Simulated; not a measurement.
# SbNaF6, PBE: a self-consistent calculation at fixed positions

Program: an electronic-structure code (development build), plane waves with its own PAW datasets. The cell is strained, with displaced atoms. It was generated, and needn't be a real material.

## Input

Lengths are in Å, energies in eV and positions fractional. Keys for the starting density, mixing and convergence are left out.

```yaml
crystal:
  lattice:
    - [-0.017845, 4.193259, 4.183574]
    - [4.258404, -0.083448, 4.249177]
    - [4.173651, 4.174108, 0.001305]
  atoms:
    - { symbol: Sb, position: [0.003512, 0.999248, 0.000694] }
    - { symbol: Na, position: [0.506196, 0.508381, 0.489552] }
    - { symbol: F, position: [0.773377, 0.239207, 0.21817] }
    - { symbol: F, position: [0.224564, 0.785492, 0.217254] }
    - { symbol: F, position: [0.211217, 0.7733, 0.779927] }
    - { symbol: F, position: [0.775165, 0.224893, 0.772429] }
    - { symbol: F, position: [0.230384, 0.225974, 0.769914] }
    - { symbol: F, position: [0.774884, 0.777827, 0.221635] }
kpoints:
  mp_grid: { grid: [4, 4, 4], shift: [0.0, 0.0, 0.0] }
magnetization:
  spin_polarized: false
scf:
  occupations: { method: fermi_dirac }
  lower_state_search: "off"
hamiltonian:
  pseudopotentials: { kind: paw }
  xc: pbe
basis:
  ecutwfc: 420
```

## Result

- Free energy: -12824.3789 eV per cell, -1603.0474 eV per atom (its zero depends on the PAW datasets)
- Energy extrapolated to zero smearing: -12824.3789 eV per cell
- Valence electrons: 66
- k-points at the start of the run: 36
- Spin: not polarised

Electrons near each atom are the smooth valence density's integral over a sphere (radii in Å: Sb 1.40, Na 1.40, F 0.96). The spheres may overlap, only waves up to 11 Å⁻¹ are summed, and the values aren't ionic charges.

| Atom | Electrons |
|---|---|
| Sb 1 | 14.28 |
| Na 2 | 8.30 |
| F 3 | 6.73 |
| F 4 | 6.77 |
| F 5 | 6.75 |
| F 6 | 6.73 |
| F 7 | 6.73 |
| F 8 | 6.75 |

Long-wave Fourier components of the smooth valence density, as its integral over the cell times exp(-iG·r), in electrons:

| h k l | d, Å | Re | Im |
|---|---|---|---|
| 0 1 0 | 4.965 | 9.72 | 0.26 |
| 1 0 0 | 4.863 | 10.1 | 0.17 |
| 1 1 1 | 4.836 | 8.81 | -0.01 |
| 0 0 1 | 4.834 | 10.4 | -0.39 |
| 1 0 1 | 4.224 | 31.2 | 0.34 |
| 0 1 1 | 4.224 | 31.0 | 0.68 |
| 1 1 0 | 4.215 | 30.9 | -0.80 |
| 1 -1 0 | 3.023 | 5.53 | -1.46 |
| 1 2 1 | 3.007 | 5.04 | -0.61 |
| 0 1 -1 | 3.006 | 5.50 | -0.14 |
| 2 1 1 | 2.962 | 5.14 | 0.05 |
| 1 0 -1 | 2.961 | 5.53 | -1.17 |
| 1 1 2 | 2.951 | 5.29 | -0.25 |
| 0 2 1 | 2.578 | 1.28 | 0.53 |

This state isn't known to be the ground state.
